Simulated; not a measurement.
# PrSb3, r2SCAN: a self-consistent calculation at fixed positions

Program: an electronic-structure code (development build), plane waves with its own PAW datasets. The system is an isolated atom, molecule or cluster in a periodic box.

## Input

Lengths are in Å, energies in eV and positions fractional. Keys for the starting density, mixing and convergence are left out.

```yaml
crystal:
  lattice:
    - [11.755392, 0.0, 0.0]
    - [0.0, 9.642583, 0.0]
    - [0.0, 0.0, 9.79191]
  atoms:
    - { symbol: Pr, position: [0.420400618, 0.611475315, 0.617979685] }
    - { symbol: Sb, position: [0.68178786, 0.612063639, 0.520717231] }
    - { symbol: Sb, position: [0.621940924, 0.387936361, 0.608107802] }
    - { symbol: Sb, position: [0.31821214, 0.416049013, 0.382020315] }
kpoints:
  mp_grid: { grid: [1, 1, 1], shift: [0.0, 0.0, 0.0] }
magnetization:
  spin_polarized: false
scf:
  occupations: { method: gaussian, width: 0.0407 }
  lower_state_search: standard
hamiltonian:
  pseudopotentials: { kind: paw }
  xc: r2scan
basis:
  ecutwfc: 500
```

## Result

- Free energy: -26439.6062 eV per cell, -6609.9016 eV per atom (its zero depends on the PAW datasets)
- Energy extrapolated to zero smearing: -26439.6061 eV per cell
- Valence electrons: 58
- k-points at the start of the run: 1
- Spin: not polarised

Electrons near each atom are the smooth valence density's integral over a sphere (radii in Å: Pr 1.40, Sb 1.40). The spheres may overlap, only waves up to 11 Å⁻¹ are summed, and the values aren't ionic charges.

| Atom | Electrons |
|---|---|
| Pr 1 | 10.39 |
| Sb 2 | 13.19 |
| Sb 3 | 13.16 |
| Sb 4 | 12.91 |

Long-wave Fourier components of the smooth valence density, as its integral over the cell times exp(-iG·r), in electrons:

| h k l | d, Å | Re | Im |
|---|---|---|---|
| 1 0 0 | 11.755 | -32.8 | 4.38 |
| 0 0 1 | 9.792 | -44.3 | 8.63 |
| 0 1 0 | 9.643 | -42.8 | -0.01 |
| 1 0 1 | 7.524 | 11.8 | -16.0 |
| 1 0 -1 | 7.524 | 37.3 | 2.77 |
| 1 1 0 | 7.455 | 18.9 | -2.31 |
| 1 -1 0 | 7.455 | 29.1 | -1.39 |
| 0 1 1 | 6.870 | 28.1 | -7.08 |
| 0 1 -1 | 6.870 | 37.3 | 3.44 |
| 1 1 1 | 5.932 | -0.74 | 19.5 |
| 1 1 -1 | 5.932 | -24.9 | -10.1 |
| 1 -1 1 | 5.932 | -15.5 | 0.70 |
| 1 -1 -1 | 5.932 | -31.0 | 5.10 |
| 2 0 0 | 5.878 | -10.9 | -4.53 |

This state isn't known to be the ground state.
